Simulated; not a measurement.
# B2Mg2P4Cd3, PBE: a self-consistent calculation at fixed positions

Program: an electronic-structure code (development build), plane waves with its own PAW datasets. The cell is a crystal's, with a point defect. It was generated, and needn't be a real material.

## Input

Lengths are in Å, energies in eV and positions fractional. Keys for the starting density, mixing and convergence are left out.

```yaml
crystal:
  lattice:
    - [-0.063717, 4.689407, -0.05817]
    - [5.864952, -2.424692, -0.087175]
    - [0.100895, 2.466101, -9.759591]
  atoms:
    - { symbol: B, position: [0.482212, 0.998346, 0.012239] }
    - { symbol: Mg, position: [0.3034, 0.489898, 0.877262] }
    - { symbol: Mg, position: [0.687382, 0.53458, 0.138984] }
    - { symbol: P, position: [0.462706, 0.307876, 0.375541] }
    - { symbol: P, position: [0.542822, 0.684403, 0.631971] }
    - { symbol: Cd, position: [0.026104, 0.862059, 0.818377] }
    - { symbol: B, position: [0.484729, 0.50792, 0.502185] }
    - { symbol: P, position: [0.341486, 0.761787, 0.093111] }
    - { symbol: P, position: [0.677391, 0.235339, 0.914685] }
    - { symbol: Cd, position: [0.176352, 0.740621, 0.40083] }
    - { symbol: Cd, position: [0.807495, 0.249852, 0.591907] }
kpoints:
  mp_grid: { grid: [4, 3, 2], shift: [0.5, 0.5, 0.0] }
magnetization:
  spin_polarized: false
scf:
  occupations: { method: fermi_dirac }
  lower_state_search: "off"
hamiltonian:
  pseudopotentials: { kind: paw }
  xc: pbe
basis:
  ecutwfc: 420
```

## Result

- Free energy: -31941.8959 eV per cell, -2903.8087 eV per atom (its zero depends on the PAW datasets)
- Energy extrapolated to zero smearing: -31941.8514 eV per cell
- Valence electrons: 106
- k-points at the start of the run: 12
- Spin: not polarised

Electrons near each atom are the smooth valence density's integral over a sphere (radii in Å: B 1.15, Mg 1.40, P 1.39, Cd 1.40). The spheres may overlap, only waves up to 11 Å⁻¹ are summed, and the values aren't ionic charges.

| Atom | Electrons |
|---|---|
| B 1 | 3.55 |
| Mg 2 | 8.83 |
| Mg 3 | 8.78 |
| P 4 | 4.68 |
| P 5 | 4.80 |
| Cd 6 | 18.63 |
| B 7 | 3.32 |
| P 8 | 5.05 |
| P 9 | 4.87 |
| Cd 10 | 18.54 |
| Cd 11 | 18.52 |

Long-wave Fourier components of the smooth valence density, as its integral over the cell times exp(-iG·r), in electrons:

| h k l | d, Å | Re | Im |
|---|---|---|---|
| 0 0 1 | 9.724 | -9.28 | 15.8 |
| 0 1 0 | 5.829 | -9.11 | 14.9 |
| 0 1 1 | 5.077 | 9.12 | 17.4 |
| 0 1 -1 | 4.926 | -7.12 | -4.00 |
| 0 0 2 | 4.862 | 7.10 | 13.0 |
| 1 -1 1 | 4.294 | 15.4 | 2.68 |
| 1 -1 0 | 4.273 | -15.9 | -13.3 |
| 1 0 1 | 4.238 | -13.5 | 11.6 |
| 1 0 0 | 4.174 | 10.1 | -2.23 |
| 0 1 2 | 3.798 | -30.8 | -3.32 |
| 0 1 -2 | 3.673 | 20.0 | -15.6 |
| 1 -1 2 | 3.655 | -4.91 | 14.3 |
| 1 0 2 | 3.649 | 29.4 | 15.2 |
| 1 -1 -1 | 3.617 | 27.6 | -10.5 |

This state isn't known to be the ground state.
